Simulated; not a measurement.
# NdSe, PBE +U with spin-orbit coupling: a self-consistent calculation at fixed positions

Program: an electronic-structure code (development build), plane waves with its own PAW datasets. The cell is a known structure type with other elements put in, at an estimated volume. It was generated, and needn't be a real material.

## Input

Lengths are in Å, energies in eV and positions fractional. Keys for the starting density, mixing and convergence are left out.

```yaml
crystal:
  lattice:
    - [0.0, 3.11513055, 3.11513055]
    - [3.11513055, 0.0, 3.11513055]
    - [3.11513055, 3.11513055, 0.0]
  atoms:
    - { symbol: Nd, position: [0.0, 0.0, 0.0] }
    - { symbol: Se, position: [0.5, 0.5, 0.5] }
kpoints:
  mp_grid: { grid: [5, 5, 5], shift: [0.0, 0.0, 0.0] }
magnetization:
  noncollinear: true
  spin_orbit: true
scf:
  occupations: { method: fermi_dirac }
hamiltonian:
  pseudopotentials: { kind: paw_fr }
  xc: pbe
  hubbard:
    projectors: all-electron-ortho-atomic
    sites: [{ species: Nd, l: f, u: 6.8, j: 0.88 }]
basis:
  ecutwfc: 420
```

## Result

- Free energy: -12809.2391 eV per cell, -6404.6195 eV per atom (its zero depends on the PAW datasets)
- Energy extrapolated to zero smearing: -12809.2242 eV per cell
- Valence electrons: 30
- k-points at the start of the run: 63 (the crystal's symmetry wasn't imposed)
- Spin: spinor wavefunctions, with every site's spin moment under 0.01 μB

Electrons near each atom are the smooth valence density's integral over a sphere (radii in Å: Nd 1.40, Se 1.40). The spheres may overlap, only waves up to 11 Å⁻¹ are summed, and the values aren't ionic charges.

| Atom | Electrons |
|---|---|
| Nd 1 | 11.63 |
| Se 2 | 15.10 |

Eigenvalues of the Hubbard occupation matrices (spin and orbital together):

- Nd 1 4f: 0.00 0.00 0.00 0.00 0.00 0.00 0.01 0.01 0.01 0.01 0.94 0.94 0.98 0.98

Long-wave Fourier components of the smooth valence density, as its integral over the cell times exp(-iG·r), in electrons:

| h k l | d, Å | Re | Im |
|---|---|---|---|
| 0 1 0 | 3.597 | -4.05 | 0.00 |
| 1 0 0 | 3.597 | -4.05 | 0.00 |
| 0 0 1 | 3.597 | -4.05 | 0.00 |
| 1 1 1 | 3.597 | -4.05 | 0.00 |
| 1 1 0 | 3.115 | 18.3 | 0.00 |
| 0 1 1 | 3.115 | 18.2 | 0.00 |
| 1 0 1 | 3.115 | 18.2 | 0.00 |
| 1 -1 0 | 2.203 | 12.7 | 0.00 |
| 0 1 -1 | 2.203 | 12.7 | 0.00 |
| 1 0 -1 | 2.203 | 12.7 | 0.00 |
| 1 2 1 | 2.203 | 12.7 | 0.00 |
| 2 1 1 | 2.203 | 12.7 | 0.00 |
| 1 1 2 | 2.203 | 12.7 | 0.00 |
| 1 -1 1 | 1.879 | -4.36 | 0.00 |

A later search on this cell and these settings reached a state 1524 meV per atom lower, so the state above isn't the ground state. An open f shell has many self-consistent states, and a run often ends in a higher one.
